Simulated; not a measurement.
# S4As4Ni4, r2SCAN: a self-consistent calculation at fixed positions

Program: an electronic-structure code (development build), plane waves with its own PAW datasets. The cell is a slab in vacuum. It was generated, and needn't be a real material.

## Input

Lengths are in Å, energies in eV and positions fractional. Keys for the starting density, mixing and convergence are left out.

```yaml
crystal:
  lattice:
    - [8.261432, 0.0, 0.0]
    - [0.11128, 5.871367, 0.0]
    - [0.0, 0.0, 20.26040882]
  atoms:
    - { symbol: S, position: [0.533284, 0.64728, 0.44268755] }
    - { symbol: S, position: [0.939104, 0.866596, 0.47193658] }
    - { symbol: S, position: [0.306597, 0.157356, 0.41953744] }
    - { symbol: S, position: [0.403415, 0.35096, 0.57072041] }
    - { symbol: As, position: [0.038043, 0.416948, 0.53309277] }
    - { symbol: As, position: [0.689812, 0.077877, 0.48319638] }
    - { symbol: As, position: [0.305119, 0.91894, 0.5136884] }
    - { symbol: As, position: [0.63392, 0.595339, 0.577827] }
    - { symbol: Ni, position: [0.556022, 0.979865, 0.58046256] }
    - { symbol: Ni, position: [0.311406, 0.492905, 0.47564235] }
    - { symbol: Ni, position: [0.796728, 0.500446, 0.47911087] }
    - { symbol: Ni, position: [0.049752, 0.006679, 0.57802686] }
kpoints:
  mp_grid: { grid: [2, 3, 1], shift: [0.0, 0.0, 0.0] }
magnetization:
  spin_polarized: false
scf:
  occupations: { method: cold, width: 0.064 }
  lower_state_search: "off"
hamiltonian:
  pseudopotentials: { kind: paw }
  xc: r2scan
efield:
  axis: 3
  dipole_correction: true
basis:
  ecutwfc: 500
```

## Result

- Free energy: -46457.5591 eV per cell, -3871.4633 eV per atom (its zero depends on the PAW datasets)
- Energy extrapolated to zero smearing: -46457.5633 eV per cell
- Valence electrons: 156
- k-points at the start of the run: 4
- Spin: not polarised

Electrons near each atom are the smooth valence density's integral over a sphere (radii in Å: S 1.32, As 1.40, Ni 1.38). The spheres may overlap, only waves up to 11 Å⁻¹ are summed, and the values aren't ionic charges.

| Atom | Electrons |
|---|---|
| S 1 | 5.24 |
| S 2 | 5.18 |
| S 3 | 5.16 |
| S 4 | 5.29 |
| As 5 | 13.85 |
| As 6 | 13.81 |
| As 7 | 13.91 |
| As 8 | 13.90 |
| Ni 9 | 17.55 |
| Ni 10 | 17.82 |
| Ni 11 | 17.53 |
| Ni 12 | 17.16 |

Long-wave Fourier components of the smooth valence density, as the integral over the cell of the density times exp(-iG·r), in electrons:

| h k l | d, Å | Re | Im |
|---|---|---|---|
| 0 0 1 | 20.260 | -146 | 18.2 |
| 0 0 2 | 10.130 | 118 | -30.6 |
| 1 0 0 | 8.260 | -13.5 | 3.13 |
| 1 0 1 | 7.649 | 8.72 | -3.94 |
| 1 0 -1 | 7.649 | 14.1 | -1.53 |
| 0 0 3 | 6.753 | -80.2 | 33.3 |
| 1 0 2 | 6.402 | -2.20 | 3.02 |
| 1 0 -2 | 6.402 | -9.81 | 0.21 |
| 0 1 0 | 5.871 | 0.65 | 1.19 |
| 0 1 1 | 5.639 | -0.95 | 9.47 |
| 0 1 -1 | 5.639 | 3.84 | -11.3 |
| 1 0 3 | 5.228 | -3.10 | -0.02 |
| 1 0 -3 | 5.228 | 1.59 | 0.03 |
| 0 1 2 | 5.080 | -3.13 | -18.6 |

This state isn't known to be the ground state. Spin polarisation was switched off, and a magnetic state may lie much lower.
